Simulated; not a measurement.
# YbS, PBE: a self-consistent calculation at fixed positions

Program: an electronic-structure code (development build), plane waves with its own PAW datasets. The cell is a known structure type with other elements put in, then strained and with its atoms displaced. It was generated, and needn't be a real material.

## Input

Lengths are in Å, energies in eV and positions fractional. Keys for the starting density, mixing and convergence are left out.

```yaml
crystal:
  lattice:
    - [-0.055618, 2.640071, 2.672411]
    - [2.533322, 0.025113, 2.591679]
    - [2.579676, 2.605693, -0.021241]
  atoms:
    - { symbol: Yb, position: [0.588722, 0.443692, 0.523501] }
    - { symbol: S, position: [0.134469, 0.932801, 0.948282] }
kpoints:
  mp_grid: { grid: [6, 6, 6], shift: [0.0, 0.0, 0.5] }
magnetization:
  spin_polarized: false
scf:
  occupations: { method: fermi_dirac }
  lower_state_search: "off"
hamiltonian:
  pseudopotentials: { kind: paw }
  xc: pbe
basis:
  ecutwfc: 420
```

## Result

- Free energy: -14700.5839 eV per cell, -7350.2920 eV per atom (its zero depends on the PAW datasets)
- Energy extrapolated to zero smearing: -14700.5596 eV per cell
- Valence electrons: 30
- k-points at the start of the run: 108
- Spin: not polarised

Electrons near each atom are the smooth valence density's integral over a sphere (radii in Å: Yb 1.40, S 1.32). The spheres may overlap, only waves up to 11 Å⁻¹ are summed, and the values aren't ionic charges.

| Atom | Electrons |
|---|---|
| Yb 1 | 22.44 |
| S 2 | 5.72 |

Long-wave Fourier components of the smooth valence density, as its integral over the cell times exp(-iG·r), in electrons:

| h k l | d, Å | Re | Im |
|---|---|---|---|
| 1 0 0 | 3.081 | -12.4 | 6.73 |
| 0 0 1 | 3.029 | -13.8 | 3.35 |
| 1 1 1 | 2.995 | -12.8 | 5.42 |
| 0 1 0 | 2.958 | -12.9 | -4.58 |
| 1 1 0 | 2.641 | 16.8 | -3.94 |
| 1 0 1 | 2.610 | 13.2 | -10.8 |
| 0 1 1 | 2.583 | 16.0 | 4.42 |
| 1 0 -1 | 1.883 | 10.4 | -4.97 |
| 2 1 1 | 1.877 | 7.13 | -9.18 |
| 1 -1 0 | 1.839 | 6.72 | -8.97 |
| 0 1 -1 | 1.836 | 9.93 | 5.21 |
| 1 1 2 | 1.833 | 9.89 | -5.00 |
| 1 2 1 | 1.812 | 11.0 | 0.18 |
| 2 1 0 | 1.615 | -6.51 | 6.11 |

This state isn't known to be the ground state.
